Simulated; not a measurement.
# RuNaCs2F6, PBEsol +U with spin-orbit coupling: a self-consistent calculation at fixed positions

Program: an electronic-structure code (development build), plane waves with its own PAW datasets. The cell is a known structure type with other elements put in, at an estimated volume. It was generated, and needn't be a real material.

## Input

Lengths are in Å, energies in eV and positions fractional. Keys for the starting density, mixing and convergence are left out.

```yaml
crystal:
  lattice:
    - [0.0, 4.25467774, 4.25467774]
    - [4.25467774, 0.0, 4.25467774]
    - [4.25467774, 4.25467774, 0.0]
  atoms:
    - { symbol: Ru, position: [0.0, 0.0, 0.0] }
    - { symbol: Na, position: [0.5, 0.5, 0.5] }
    - { symbol: Cs, position: [0.25, 0.25, 0.25] }
    - { symbol: Cs, position: [0.75, 0.75, 0.75] }
    - { symbol: F, position: [0.771465918, 0.228534082, 0.228534082] }
    - { symbol: F, position: [0.228534082, 0.771465918, 0.771465918] }
    - { symbol: F, position: [0.228534082, 0.771465918, 0.228534082] }
    - { symbol: F, position: [0.771465918, 0.228534082, 0.771465918] }
    - { symbol: F, position: [0.228534082, 0.228534082, 0.771465918] }
    - { symbol: F, position: [0.771465918, 0.771465918, 0.228534082] }
kpoints:
  mp_grid: { grid: [4, 4, 4], shift: [0.0, 0.0, 0.0] }
magnetization:
  noncollinear: true
  spin_orbit: true
scf:
  occupations: { method: fermi_dirac, width: 0.0331 }
hamiltonian:
  pseudopotentials: { kind: paw_fr }
  xc: pbesol
  hubbard:
    projectors: all-electron-ortho-atomic
    sites: [{ species: Ru, l: d, u_eff: 3.69 }]
basis:
  ecutwfc: 420
```

## Result

- Free energy: -23280.6639 eV per cell, -2328.0664 eV per atom (its zero depends on the PAW datasets)
- Energy extrapolated to zero smearing: -23280.6418 eV per cell
- Valence electrons: 85
- k-points at the start of the run: 8
- Spin: spinor wavefunctions, with every site's spin moment under 0.01 μB

Electrons near each atom are the smooth valence density's integral over a sphere (radii in Å: Ru 1.40, Na 1.40, Cs 1.40, F 0.96). The spheres may overlap, only waves up to 11 Å⁻¹ are summed, and the values aren't ionic charges.

| Atom | Electrons |
|---|---|
| Ru 1 | 15.88 |
| Na 2 | 8.38 |
| Cs 3 | 6.72 |
| Cs 4 | 6.72 |
| F 5 | 6.73 |
| F 6 | 6.73 |
| F 7 | 6.73 |
| F 8 | 6.73 |
| F 9 | 6.73 |
| F 10 | 6.73 |

Eigenvalues of the Hubbard occupation matrices (spin and orbital together):

- Ru 1 4d: 0.29 0.29 0.29 0.29 0.62 0.62 0.99 0.99 0.99 0.99

Long-wave Fourier components of the smooth valence density, as its integral over the cell times exp(-iG·r), in electrons:

| h k l | d, Å | Re | Im |
|---|---|---|---|
| 0 0 1 | 4.913 | 10.3 | 0.00 |
| 0 1 0 | 4.913 | 10.3 | 0.00 |
| 1 0 0 | 4.913 | 10.3 | 0.00 |
| 1 1 1 | 4.913 | 10.3 | 0.00 |
| 0 1 1 | 4.255 | 22.3 | 0.00 |
| 1 0 1 | 4.255 | 22.3 | 0.00 |
| 1 1 0 | 4.255 | 22.3 | 0.00 |
| 0 1 -1 | 3.009 | 12.0 | 0.00 |
| 1 0 -1 | 3.009 | 12.0 | 0.00 |
| 1 1 2 | 3.009 | 12.0 | 0.00 |
| 1 -1 0 | 3.009 | 12.0 | 0.00 |
| 1 2 1 | 3.009 | 12.0 | 0.00 |
| 2 1 1 | 3.009 | 12.0 | 0.00 |
| 0 1 2 | 2.566 | 0.71 | 0.00 |

A later search on this cell and these settings reached a state 70 meV per atom lower, so the state above isn't the ground state.
